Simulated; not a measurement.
# O3TiNd, a composed functional: a self-consistent calculation at fixed positions

Program: an electronic-structure code (development build), plane waves with its own PAW datasets. The cell is a known structure type with other elements put in, at an estimated volume. It was generated, and needn't be a real material.

## Input

Lengths are in Å, energies in eV and positions fractional. Keys for the starting density, mixing and convergence are left out.

```yaml
crystal:
  lattice:
    - [3.86429024, 0.0, 0.0]
    - [0.0, 3.86429024, 0.0]
    - [0.0, 0.0, 3.86429024]
  atoms:
    - { symbol: O, position: [0.5, 0.5, 0.0] }
    - { symbol: O, position: [0.0, 0.5, 0.5] }
    - { symbol: O, position: [0.5, 0.0, 0.5] }
    - { symbol: Ti, position: [0.5, 0.5, 0.5], spin: 1.0 }
    - { symbol: Nd, position: [0.0, 0.0, 0.0], spin: -3.0 }
kpoints:
  mp_grid: { grid: [5, 5, 5], shift: [0, 0, 0] }
magnetization:
  spin_polarized: true
scf:
  occupations: { method: gaussian, width: 0.2581 }
hamiltonian:
  pseudopotentials: { kind: paw }
  xc: { exchange: pbesol, correlation: pbesol, exx: { coeff: 0.427 } }
basis:
  ecutwfc: 420
```

## Result

- Free energy: -11471.4053 eV per cell, -2294.2811 eV per atom (its zero depends on the PAW datasets)
- Energy extrapolated to zero smearing: -11471.4053 eV per cell
- Valence electrons: 44
- k-points at the start of the run: 10
- Spin: collinear
- Total spin moment of the cell: about -4.0 μB

Electrons near each atom are the smooth valence density's integral over a sphere (radii in Å: O 0.95, Ti 1.40, Nd 1.40). The spheres may overlap, only waves up to 11 Å⁻¹ are summed, and the values aren't ionic charges. The spin moments are the program's own, from other spheres that don't overlap.

| Atom | Electrons | Spin moment, μB |
|---|---|---|
| O 1 | 5.84 | 0.00 |
| O 2 | 5.84 | 0.00 |
| O 3 | 5.84 | 0.00 |
| Ti 4 | 12.45 | -0.65 |
| Nd 5 | 11.21 | -3.00 |

Long-wave Fourier components of the smooth valence density, as the integral over the cell of the density times exp(-iG·r), in electrons:

| h k l | d, Å | Re | Im |
|---|---|---|---|
| 0 0 1 | 3.864 | -5.40 | 0.00 |
| 0 1 0 | 3.864 | -5.40 | 0.00 |
| 1 0 0 | 3.864 | -5.40 | 0.00 |
| 0 1 1 | 2.732 | 8.06 | 0.00 |
| 0 1 -1 | 2.732 | 8.21 | 0.00 |
| 1 0 1 | 2.732 | 8.21 | 0.00 |
| 1 0 -1 | 2.732 | 8.06 | 0.00 |
| 1 1 0 | 2.732 | 8.21 | 0.00 |
| 1 -1 0 | 2.732 | 8.06 | 0.00 |
| 1 1 1 | 2.231 | 9.09 | 0.00 |
| 1 1 -1 | 2.231 | 9.09 | 0.00 |
| 1 -1 1 | 2.231 | 9.09 | 0.00 |
| 1 -1 -1 | 2.231 | 9.26 | 0.00 |
| 0 0 2 | 1.932 | 16.2 | 0.00 |

This state isn't known to be the ground state. A hybrid can settle in a wrong state on a partly filled d or f shell, so these values are doubtful.
